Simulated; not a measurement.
# FeF3Na, r2SCAN: a self-consistent calculation at fixed positions

Program: an electronic-structure code (development build), plane waves with its own PAW datasets. The cell is a known structure type with other elements put in, at an estimated volume. It was generated, and needn't be a real material.

## Input

Lengths are in Å, energies in eV and positions fractional. Keys for the starting density, mixing and convergence are left out.

```yaml
crystal:
  lattice:
    - [4.28113279, 0.0, 0.0]
    - [0.0, 4.28113279, 0.0]
    - [0.0, 0.0, 4.28113279]
  atoms:
    - { symbol: Fe, position: [0.0, 0.0, 0.0], spin: 4.0 }
    - { symbol: F, position: [0.5, 0.0, 0.0] }
    - { symbol: F, position: [0.0, 0.5, 0.0] }
    - { symbol: F, position: [0.0, 0.0, 0.5] }
    - { symbol: Na, position: [0.5, 0.5, 0.5] }
kpoints:
  mp_grid: { grid: [4, 4, 4], shift: [0.5, 0.5, 0.5] }
magnetization:
  spin_polarized: true
scf:
  occupations: { method: fermi_dirac }
hamiltonian:
  pseudopotentials: { kind: paw }
  xc: r2scan
basis:
  ecutwfc: 500
```

## Result

- Free energy: -8407.2098 eV per cell, -1681.4420 eV per atom (its zero depends on the PAW datasets)
- Energy extrapolated to zero smearing: -8407.2050 eV per cell
- Valence electrons: 46
- k-points at the start of the run: 32 (the crystal's symmetry wasn't imposed)
- Spin: collinear
- Total spin moment of the cell: about 4.0 μB

Electrons near each atom are the smooth valence density's integral over a sphere (radii in Å: Fe 1.40, F 0.96, Na 1.40). The spheres may overlap, only waves up to 11 Å⁻¹ are summed, and the values aren't ionic charges. The spin moments are the program's own, from other spheres that don't overlap.

| Atom | Electrons | Spin moment, μB |
|---|---|---|
| Fe 1 | 15.04 | 3.53 |
| F 2 | 6.71 | 0.05 |
| F 3 | 6.71 | 0.07 |
| F 4 | 6.71 | 0.07 |
| Na 5 | 8.06 | 0.00 |

Long-wave Fourier components of the smooth valence density, as the integral over the cell of the density times exp(-iG·r), in electrons:

| h k l | d, Å | Re | Im |
|---|---|---|---|
| 0 0 1 | 4.281 | 12.0 | 0.00 |
| 0 1 0 | 4.281 | 12.0 | 0.00 |
| 1 0 0 | 4.281 | 12.0 | 0.00 |
| 0 1 1 | 3.027 | 12.5 | 0.00 |
| 0 1 -1 | 3.027 | 12.3 | 0.00 |
| 1 0 1 | 3.027 | 12.4 | 0.00 |
| 1 0 -1 | 3.027 | 12.4 | 0.00 |
| 1 1 0 | 3.027 | 12.4 | 0.00 |
| 1 -1 0 | 3.027 | 12.4 | 0.00 |
| 1 1 1 | 2.472 | -10.6 | 0.00 |
| 1 1 -1 | 2.472 | -10.7 | 0.00 |
| 1 -1 1 | 2.472 | -10.7 | 0.00 |
| 1 -1 -1 | 2.472 | -10.6 | 0.00 |
| 0 0 2 | 2.141 | 27.6 | 0.00 |

This state isn't known to be the ground state.
